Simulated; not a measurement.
# Mg2Si8Os6, PBE: a self-consistent calculation at fixed positions

Program: an electronic-structure code (development build), plane waves with its own PAW datasets. The cell is a known structure type with other elements put in, then strained and with its atoms displaced. It was generated, and needn't be a real material.

## Input

Lengths are in Å, energies in eV and positions fractional. Keys for the starting density, mixing and convergence are left out.

```yaml
crystal:
  lattice:
    - [3.374625, -0.0295, -0.063597]
    - [1.747365, -6.929463, 0.102113]
    - [0.213052, 0.220374, -11.403451]
  atoms:
    - { symbol: Mg, position: [0.478239, 0.023731, 0.008761] }
    - { symbol: Mg, position: [0.472002, 0.005094, 0.506044] }
    - { symbol: Si, position: [0.165236, 0.699746, 0.903631] }
    - { symbol: Si, position: [0.802289, 0.323373, 0.389339] }
    - { symbol: Si, position: [0.842114, 0.291778, 0.113967] }
    - { symbol: Si, position: [0.143918, 0.667488, 0.601594] }
    - { symbol: Si, position: [0.375824, 0.242883, 0.758395] }
    - { symbol: Si, position: [0.62489, 0.746535, 0.240426] }
    - { symbol: Os, position: [0.042792, 0.944784, 0.74926] }
    - { symbol: Os, position: [0.947676, 0.03695, 0.256154] }
    - { symbol: Si, position: [0.633388, 0.690627, 0.752583] }
    - { symbol: Si, position: [0.323103, 0.316003, 0.253914] }
    - { symbol: Os, position: [0.209415, 0.584247, 0.372268] }
    - { symbol: Os, position: [0.855054, 0.393767, 0.888274] }
    - { symbol: Os, position: [0.803097, 0.407576, 0.59454] }
    - { symbol: Os, position: [0.184903, 0.587754, 0.108079] }
kpoints:
  mp_grid: { grid: [6, 3, 2], shift: [0.0, 0.5, 0.5] }
magnetization:
  spin_polarized: false
scf:
  occupations: { method: fermi_dirac }
  lower_state_search: "off"
hamiltonian:
  pseudopotentials: { kind: paw }
  xc: pbe
basis:
  ecutwfc: 420
```

## Result

- Free energy: -77239.1199 eV per cell, -4827.4450 eV per atom (its zero depends on the PAW datasets)
- Energy extrapolated to zero smearing: -77238.9239 eV per cell
- Valence electrons: 148
- k-points at the start of the run: 18
- Spin: not polarised

Electrons near each atom are the smooth valence density's integral over a sphere (radii in Å: Mg 1.40, Si 1.40, Os 1.40). The spheres may overlap, only waves up to 11 Å⁻¹ are summed, and the values aren't ionic charges.

| Atom | Electrons |
|---|---|
| Mg 1 | 8.77 |
| Mg 2 | 8.67 |
| Si 3 | 3.69 |
| Si 4 | 4.13 |
| Si 5 | 3.81 |
| Si 6 | 3.80 |
| Si 7 | 3.57 |
| Si 8 | 3.70 |
| Os 9 | 14.92 |
| Os 10 | 14.88 |
| Si 11 | 4.10 |
| Si 12 | 4.48 |
| Os 13 | 15.03 |
| Os 14 | 14.79 |
| Os 15 | 14.83 |
| Os 16 | 14.85 |

Long-wave Fourier components of the smooth valence density, as its integral over the cell times exp(-iG·r), in electrons:

| h k l | d, Å | Re | Im |
|---|---|---|---|
| 0 0 1 | 11.391 | 0.00 | -2.81 |
| 0 1 0 | 6.910 | -9.32 | -2.16 |
| 0 1 -1 | 6.013 | -4.57 | -2.30 |
| 0 1 1 | 5.808 | 5.80 | 2.01 |
| 0 0 2 | 5.695 | -8.41 | 0.50 |
| 0 1 -2 | 4.482 | -15.3 | -3.74 |
| 0 1 2 | 4.313 | -11.5 | -5.94 |
| 0 0 3 | 3.797 | 0.81 | 2.94 |
| 0 2 0 | 3.455 | 38.8 | 0.27 |
| 0 1 -3 | 3.384 | -19.3 | 4.51 |
| 0 2 -1 | 3.343 | 27.2 | 1.11 |
| 1 1 0 | 3.290 | 11.7 | 0.64 |
| 0 1 3 | 3.274 | 20.1 | 0.34 |
| 0 2 1 | 3.271 | -32.7 | -6.48 |

This state isn't known to be the ground state.
